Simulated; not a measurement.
# N2, PBE: a self-consistent calculation at fixed positions

Program: an electronic-structure code (development build), plane waves with its own PAW datasets. The system is an isolated atom, molecule or cluster in a periodic box.

## Input

Lengths are in Å, energies in eV and positions fractional. Keys for the starting density, mixing and convergence are left out.

```yaml
crystal:
  lattice:
    - [9.14692, 0.0, 0.0]
    - [0.0, 7.450232, 0.0]
    - [0.0, 0.0, 6.388787]
  atoms:
    - { symbol: "N", position: [0.182444, 0.208938, 0.408205] }
    - { symbol: "N", position: [0.110498, 0.986036, 0.385412] }
kpoints:
  mp_grid: { grid: [1, 1, 1], shift: [0.0, 0.0, 0.0] }
magnetization:
  spin_polarized: false
scf:
  occupations: { method: fermi_dirac }
  lower_state_search: "off"
hamiltonian:
  pseudopotentials: { kind: paw }
  xc: pbe
basis:
  ecutwfc: 420
```

## Result

- Free energy: -759.3351 eV per cell, -379.6675 eV per atom (its zero depends on the PAW datasets)
- Energy extrapolated to zero smearing: -759.3350 eV per cell
- Valence electrons: 10
- k-points at the start of the run: 1
- Spin: not polarised

Electrons near each atom are the smooth valence density's integral over a sphere (radii in Å: N 1.02). The spheres may overlap, only waves up to 11 Å⁻¹ are summed, and the values aren't ionic charges.

| Atom | Electrons |
|---|---|
| N 1 | 4.10 |
| N 2 | 4.10 |

Long-wave Fourier components of the smooth valence density, as its integral over the cell times exp(-iG·r), in electrons:

| h k l | d, Å | Re | Im |
|---|---|---|---|
| 1 0 0 | 9.147 | 5.58 | -7.34 |
| 0 1 0 | 7.450 | 5.78 | -4.06 |
| 0 0 1 | 6.389 | -7.10 | -5.38 |
| 1 1 0 | 5.777 | 0.20 | -5.27 |
| 1 -1 0 | 5.777 | 7.40 | -2.35 |
| 1 0 1 | 5.238 | -7.81 | 2.18 |
| 1 0 -1 | 5.238 | -0.02 | 8.38 |
| 0 1 1 | 4.850 | -5.93 | -0.21 |
| 0 1 -1 | 4.850 | -2.04 | 6.36 |
| 2 0 0 | 4.574 | -1.94 | -7.00 |
| 1 1 1 | 4.285 | -2.71 | 3.31 |
| 1 1 -1 | 4.285 | 2.96 | 4.23 |
| 1 -1 1 | 4.285 | -6.80 | -2.41 |
| 1 -1 -1 | 4.285 | -3.87 | 5.48 |

This state isn't known to be the ground state.
